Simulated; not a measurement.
# SrO, Hartree-Fock: a self-consistent calculation at fixed positions

Program: an electronic-structure code (development build), plane waves with its own PAW datasets. The cell is a known structure type with other elements put in, then strained and with its atoms displaced. It was generated, and needn't be a real material.

## Input

Lengths are in Å, energies in eV and positions fractional. Keys for the starting density, mixing and convergence are left out.

```yaml
crystal:
  lattice:
    - [0.022561, 2.663737, 2.693931]
    - [2.781591, -0.036929, 2.753421]
    - [2.656631, 2.598267, 0.088031]
  atoms:
    - { symbol: Sr, position: [0.974249, 0.022525, 0.99706] }
    - { symbol: O, position: [0.496044, 0.495196, 0.501982] }
kpoints:
  mp_grid: { grid: [4, 3, 4], shift: [0, 0, 0] }
magnetization:
  spin_polarized: false
scf:
  occupations: { method: fermi_dirac }
hamiltonian:
  pseudopotentials: { kind: paw }
  xc: hf
basis:
  ecutwfc: 420
```

## Result

The hybrid ran on the mesh above. Its free energy and density were then corrected to a 6×6×6 mesh, by adding the change that a PBE run showed between the two meshes.

- Free energy: -4065.0849 eV per cell, -2032.5425 eV per atom (its zero depends on the PAW datasets)
- Valence electrons: 16
- k-points at the start of the run: 26
- Spin: not polarised

Electrons near each atom are the smooth valence density's integral over a sphere (radii in Å: Sr 1.40, O 0.95). The spheres may overlap, only waves up to 11 Å⁻¹ are summed, and the values aren't ionic charges.

| Atom | Electrons |
|---|---|
| Sr 1 | 7.97 |
| O 2 | 5.72 |

Long-wave Fourier components of the smooth valence density, as its integral over the cell times exp(-iG·r), in electrons:

| h k l | d, Å | Re | Im |
|---|---|---|---|
| 0 1 0 | 3.176 | -0.02 | -0.84 |
| 1 0 0 | 3.086 | -0.07 | 0.65 |
| 0 0 1 | 2.986 | -0.06 | 0.14 |
| 0 1 1 | 2.703 | 8.44 | -0.42 |
| 1 1 0 | 2.676 | 8.37 | 0.32 |
| 1 0 1 | 2.648 | 8.21 | 0.76 |
| 1 2 1 | 1.957 | 5.03 | -0.01 |
| 1 -1 0 | 1.929 | 4.81 | 0.60 |
| 2 1 1 | 1.894 | 4.66 | 0.57 |
| 0 1 -1 | 1.871 | 4.55 | -0.18 |
| 1 1 2 | 1.856 | 4.49 | 0.18 |
| 1 0 -1 | 1.852 | 4.45 | 0.36 |
| 0 2 1 | 1.667 | -0.86 | -0.44 |
| 1 2 0 | 1.639 | -0.84 | -0.31 |

This state isn't known to be the ground state.
